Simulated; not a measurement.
# Si2ThMn2, HSE06 with spin-orbit coupling: a self-consistent calculation at fixed positions

Program: an electronic-structure code (development build), plane waves with its own PAW datasets. The cell matches entry 1537717 of the Crystallography Open Database, at 1.048 times its volume per atom.

## Input

Lengths are in Å, energies in eV and positions fractional. Keys for the starting density, mixing and convergence are left out.

```yaml
crystal:
  lattice:
    - [0.0, 4.061423, 0.0]
    - [4.061423, 0.0, 0.0]
    - [2.030712, 2.030712, -5.305349]
  atoms:
    - { symbol: Si, position: [0.3786, 0.3786, 0.2428] }
    - { symbol: Si, position: [0.6214, 0.6214, 0.7572] }
    - { symbol: Th, position: [0.0, 0.0, 0.0] }
    - { symbol: Mn, position: [0.75, 0.25, 0.5], spin: 4.5, spin_axis: [0.33661, 0.33661, -0.87942] }
    - { symbol: Mn, position: [0.25, 0.75, 0.5], spin: 4.5, spin_axis: [0.33661, 0.33661, -0.87942] }
kpoints:
  mp_grid: { grid: [5, 5, 4], shift: [0, 0, 0] }
magnetization:
  noncollinear: true
  spin_orbit: true
scf:
  occupations: { method: fermi_dirac }
hamiltonian:
  pseudopotentials: { kind: paw_fr }
  xc: hse06
basis:
  ecutwfc: 420
```

## Result

- Free energy: -22339.1797 eV per cell, -4467.8359 eV per atom (its zero depends on the PAW datasets)
- Energy extrapolated to zero smearing: -22339.1586 eV per cell
- Valence electrons: 50
- k-points at the start of the run: 33
- Spin: spinor wavefunctions
- Total spin moment of the cell: about (0.1, 0.1, -5.2) μB

Electrons near each atom are the smooth valence density's integral over a sphere (radii in Å: Si 1.40, Th 1.40, Mn 1.40). The spheres may overlap, only waves up to 11 Å⁻¹ are summed, and the values aren't ionic charges. The spin moments are the program's own, under a smooth weight round each atom that overlaps its neighbours', so an atom can show some of a neighbour's spin and they needn't add up to the total.

| Atom | Electrons | Spin moment (x, y, z), μB |
|---|---|---|
| Si 1 | 3.71 | 0.00, 0.00, 0.05 |
| Si 2 | 3.71 | 0.00, 0.00, 0.05 |
| Th 3 | 8.48 | 0.00, 0.00, 0.07 |
| Mn 4 | 14.54 | 1.63, -1.48, -2.62 |
| Mn 5 | 14.54 | -1.48, 1.63, -2.62 |

Long-wave Fourier components of the smooth valence density, as its integral over the cell times exp(-iG·r), in electrons:

| h k l | d, Å | Re | Im |
|---|---|---|---|
| 0 0 1 | 5.305 | -18.0 | 0.00 |
| 0 1 1 | 3.793 | 2.97 | 0.00 |
| 1 0 1 | 3.793 | 2.97 | 0.00 |
| 0 1 0 | 3.793 | 2.97 | 0.00 |
| 1 0 0 | 3.793 | 2.97 | 0.00 |
| 1 -1 0 | 2.872 | -14.9 | 0.00 |
| 1 1 1 | 2.872 | -14.9 | 0.00 |
| 0 1 2 | 2.667 | 3.83 | 0.00 |
| 1 0 2 | 2.667 | 3.83 | 0.00 |
| 0 1 -1 | 2.667 | 3.83 | 0.00 |
| 1 0 -1 | 2.667 | 3.83 | 0.00 |
| 0 0 2 | 2.653 | 20.3 | 0.00 |
| 1 1 2 | 2.526 | 20.9 | 0.00 |
| 1 -1 1 | 2.526 | 20.9 | 0.00 |

This state isn't known to be the ground state.
